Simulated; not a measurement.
# S8Pd8, PBE: a self-consistent calculation at fixed positions

Program: an electronic-structure code (development build), plane waves with its own PAW datasets. The cell is a slab in vacuum. It was generated, and needn't be a real material.

## Input

Lengths are in Å, energies in eV and positions fractional. Keys for the starting density, mixing and convergence are left out.

```yaml
crystal:
  lattice:
    - [10.975565, 0.0, 0.0]
    - [0.673459, -3.82389, 0.0]
    - [0.0, 0.0, 18.091276]
  atoms:
    - { symbol: S, position: [0.237287, 0.371121, 0.020988] }
    - { symbol: S, position: [0.792556, 0.620112, 0.105839] }
    - { symbol: S, position: [0.336915, 0.824522, 0.196664] }
    - { symbol: S, position: [0.889597, 0.02973, 0.283856] }
    - { symbol: S, position: [0.491946, 0.768553, 0.038353] }
    - { symbol: S, position: [0.049678, 0.977377, 0.11944] }
    - { symbol: S, position: [0.593829, 0.207454, 0.206117] }
    - { symbol: S, position: [0.154437, 0.416718, 0.295996] }
    - { symbol: Pd, position: [0.871828, 0.049657, 0.026324] }
    - { symbol: Pd, position: [0.420938, 0.284391, 0.115819] }
    - { symbol: Pd, position: [0.967623, 0.531868, 0.202637] }
    - { symbol: Pd, position: [0.51873, 0.742502, 0.293133] }
    - { symbol: Pd, position: [0.646807, 0.166853, 0.069103] }
    - { symbol: Pd, position: [0.194948, 0.397464, 0.161427] }
    - { symbol: Pd, position: [0.747815, 0.617573, 0.248206] }
    - { symbol: Pd, position: [0.29706, 0.845151, 0.339355] }
kpoints:
  mp_grid: { grid: [2, 5, 1], shift: [0.5, 0.0, 0.0] }
magnetization:
  spin_polarized: false
scf:
  occupations: { method: fermi_dirac }
  lower_state_search: "off"
hamiltonian:
  pseudopotentials: { kind: paw }
  xc: pbe
basis:
  ecutwfc: 420
```

## Result

- Free energy: -62994.7839 eV per cell, -3937.1740 eV per atom (its zero depends on the PAW datasets)
- Energy extrapolated to zero smearing: -62994.5579 eV per cell
- Valence electrons: 192
- k-points at the start of the run: 5
- Spin: not polarised

Electrons near each atom are the smooth valence density's integral over a sphere (radii in Å: S 1.32, Pd 1.40). The spheres may overlap, only waves up to 11 Å⁻¹ are summed, and the values aren't ionic charges.

| Atom | Electrons |
|---|---|
| S 1 | 4.94 |
| S 2 | 5.22 |
| S 3 | 5.19 |
| S 4 | 5.14 |
| S 5 | 5.13 |
| S 6 | 5.12 |
| S 7 | 5.20 |
| S 8 | 5.11 |
| Pd 9 | 17.11 |
| Pd 10 | 17.36 |
| Pd 11 | 17.32 |
| Pd 12 | 17.14 |
| Pd 13 | 17.27 |
| Pd 14 | 17.35 |
| Pd 15 | 17.25 |
| Pd 16 | 17.06 |

Long-wave Fourier components of the smooth valence density, as its integral over the cell times exp(-iG·r), in electrons:

| h k l | d, Å | Re | Im |
|---|---|---|---|
| 0 0 1 | 18.091 | 68.5 | -136 |
| 1 0 0 | 10.809 | -11.7 | 3.08 |
| 1 0 1 | 9.279 | -1.56 | 25.2 |
| 1 0 -1 | 9.279 | 6.12 | 7.28 |
| 0 0 2 | 9.046 | -38.2 | -52.2 |
| 1 0 2 | 6.937 | 8.59 | 3.65 |
| 1 0 -2 | 6.937 | -9.72 | 14.3 |
| 0 0 3 | 6.030 | 9.92 | -2.79 |
| 2 0 0 | 5.405 | -8.78 | 13.8 |
| 1 0 3 | 5.266 | -24.2 | 22.8 |
| 1 0 -3 | 5.266 | -6.31 | -2.31 |
| 2 0 1 | 5.178 | 7.36 | 9.38 |
| 2 0 -1 | 5.178 | -3.54 | -0.72 |
| 2 0 2 | 4.640 | -5.12 | -1.10 |

This state isn't known to be the ground state.
